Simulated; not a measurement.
# O, r2SCAN: a self-consistent calculation at fixed positions

Program: an electronic-structure code (development build), plane waves with its own PAW datasets. The system is an isolated atom, molecule or cluster in a periodic box.

## Input

Lengths are in Å, energies in eV and positions fractional. Keys for the starting density, mixing and convergence are left out.

```yaml
crystal:
  lattice:
    - [7.395455, 0.0, 0.0]
    - [0.0, 7.395455, 0.0]
    - [0.0, 0.0, 7.395455]
  atoms:
    - { symbol: O, position: [0.5, 0.5, 0.5], spin: 2.0 }
kpoints:
  mp_grid: { grid: [1, 1, 1], shift: [0.0, 0.0, 0.0] }
magnetization:
  spin_polarized: true
scf:
  occupations: { method: fermi_dirac }
hamiltonian:
  pseudopotentials: { kind: paw }
  xc: r2scan
basis:
  ecutwfc: 500
```

## Result

- Free energy: -563.1416 eV per cell, -563.1416 eV per atom (its zero depends on the PAW datasets)
- Energy extrapolated to zero smearing: -563.1416 eV per cell
- Valence electrons: 6
- k-points at the start of the run: 1 (the crystal's symmetry wasn't imposed)
- Spin: collinear
- Total spin moment of the cell: about 2.0 μB

Electrons near each atom are the smooth valence density's integral over a sphere (radii in Å: O 0.95). The spheres may overlap, only waves up to 11 Å⁻¹ are summed, and the values aren't ionic charges. The spin moments are the program's own, from other spheres that don't overlap.

| Atom | Electrons | Spin moment, μB |
|---|---|---|
| O 1 | 5.04 | 2.00 |

Long-wave Fourier components of the smooth valence density, as its integral over the cell times exp(-iG·r), in electrons:

| h k l | d, Å | Re | Im |
|---|---|---|---|
| 0 0 1 | 7.396 | -5.66 | 0.00 |
| 0 1 0 | 7.396 | -5.62 | 0.00 |
| 1 0 0 | 7.396 | -5.62 | 0.00 |
| 0 1 1 | 5.229 | 5.31 | 0.00 |
| 0 1 -1 | 5.229 | 5.31 | 0.00 |
| 1 0 1 | 5.229 | 5.31 | 0.00 |
| 1 0 -1 | 5.229 | 5.31 | 0.00 |
| 1 1 0 | 5.229 | 5.19 | 0.00 |
| 1 -1 0 | 5.229 | 5.35 | 0.00 |
| 1 1 1 | 4.270 | -4.92 | 0.00 |
| 1 1 -1 | 4.270 | -4.92 | 0.00 |
| 1 -1 1 | 4.270 | -5.07 | 0.00 |
| 1 -1 -1 | 4.270 | -5.07 | 0.00 |
| 0 0 2 | 3.698 | 4.81 | 0.00 |

This state isn't known to be the ground state.
